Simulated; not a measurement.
# Rb2FeBr5Cl, PBEsol: a self-consistent calculation at fixed positions

Program: an electronic-structure code (development build), plane waves with its own PAW datasets. The cell is a crystal's, with a point defect. It was generated, and needn't be a real material.

## Input

Lengths are in Å, energies in eV and positions fractional. Keys for the starting density, mixing and convergence are left out.

```yaml
crystal:
  lattice:
    - [-0.000954, 5.399313, 5.428963]
    - [5.423927, -0.038578, 5.466587]
    - [5.41636, 5.42937, -0.031011]
  atoms:
    - { symbol: Rb, position: [0.2676, 0.197775, 0.280035] }
    - { symbol: Rb, position: [0.757448, 0.724323, 0.747548] }
    - { symbol: Fe, position: [0.008533, 0.992419, 0.996213] }
    - { symbol: Br, position: [0.729544, 0.231881, 0.255536] }
    - { symbol: Br, position: [0.253644, 0.739785, 0.255064] }
    - { symbol: Br, position: [0.238779, 0.747545, 0.762769] }
    - { symbol: Br, position: [0.759139, 0.235696, 0.733513] }
    - { symbol: Br, position: [0.239549, 0.269932, 0.723439] }
    - { symbol: Cl, position: [0.739511, 0.764295, 0.25044] }
kpoints:
  mp_grid: { grid: [3, 3, 3], shift: [0.5, 0.5, 0.0] }
magnetization:
  spin_polarized: false
scf:
  occupations: { method: gaussian, width: 0.1697 }
  lower_state_search: "off"
hamiltonian:
  pseudopotentials: { kind: paw }
  xc: pbesol
basis:
  ecutwfc: 420
```

## Result

- Free energy: -25632.1127 eV per cell, -2848.0125 eV per atom (its zero depends on the PAW datasets)
- Energy extrapolated to zero smearing: -25631.9872 eV per cell
- Valence electrons: 76
- k-points at the start of the run: 14
- Spin: not polarised

Electrons near each atom are the smooth valence density's integral over a sphere (radii in Å: Rb 1.40, Fe 1.40, Br 1.40, Cl 1.28). The spheres may overlap, only waves up to 11 Å⁻¹ are summed, and the values aren't ionic charges.

| Atom | Electrons |
|---|---|
| Rb 1 | 7.42 |
| Rb 2 | 7.42 |
| Fe 3 | 14.90 |
| Br 4 | 5.92 |
| Br 5 | 5.92 |
| Br 6 | 5.94 |
| Br 7 | 5.92 |
| Br 8 | 5.92 |
| Cl 9 | 6.05 |

Long-wave Fourier components of the smooth valence density, as its integral over the cell times exp(-iG·r), in electrons:

| h k l | d, Å | Re | Im |
|---|---|---|---|
| 0 1 0 | 6.313 | 16.2 | 1.33 |
| 0 0 1 | 6.301 | 11.6 | 0.03 |
| 1 0 0 | 6.255 | 13.9 | -0.43 |
| 1 1 1 | 6.253 | 16.4 | 0.75 |
| 1 1 0 | 5.463 | 10.9 | 0.27 |
| 1 0 1 | 5.433 | 11.8 | 3.89 |
| 0 1 1 | 5.421 | 11.7 | -0.29 |
| 0 1 -1 | 3.877 | 14.0 | 6.02 |
| 1 2 1 | 3.850 | 14.1 | 4.69 |
| 1 0 -1 | 3.845 | 14.6 | -2.72 |
| 1 -1 0 | 3.840 | 14.9 | -2.55 |
| 1 1 2 | 3.834 | 15.6 | 0.12 |
| 2 1 1 | 3.828 | 14.3 | 0.00 |
| 1 2 0 | 3.303 | 11.7 | -0.41 |

This state isn't known to be the ground state.
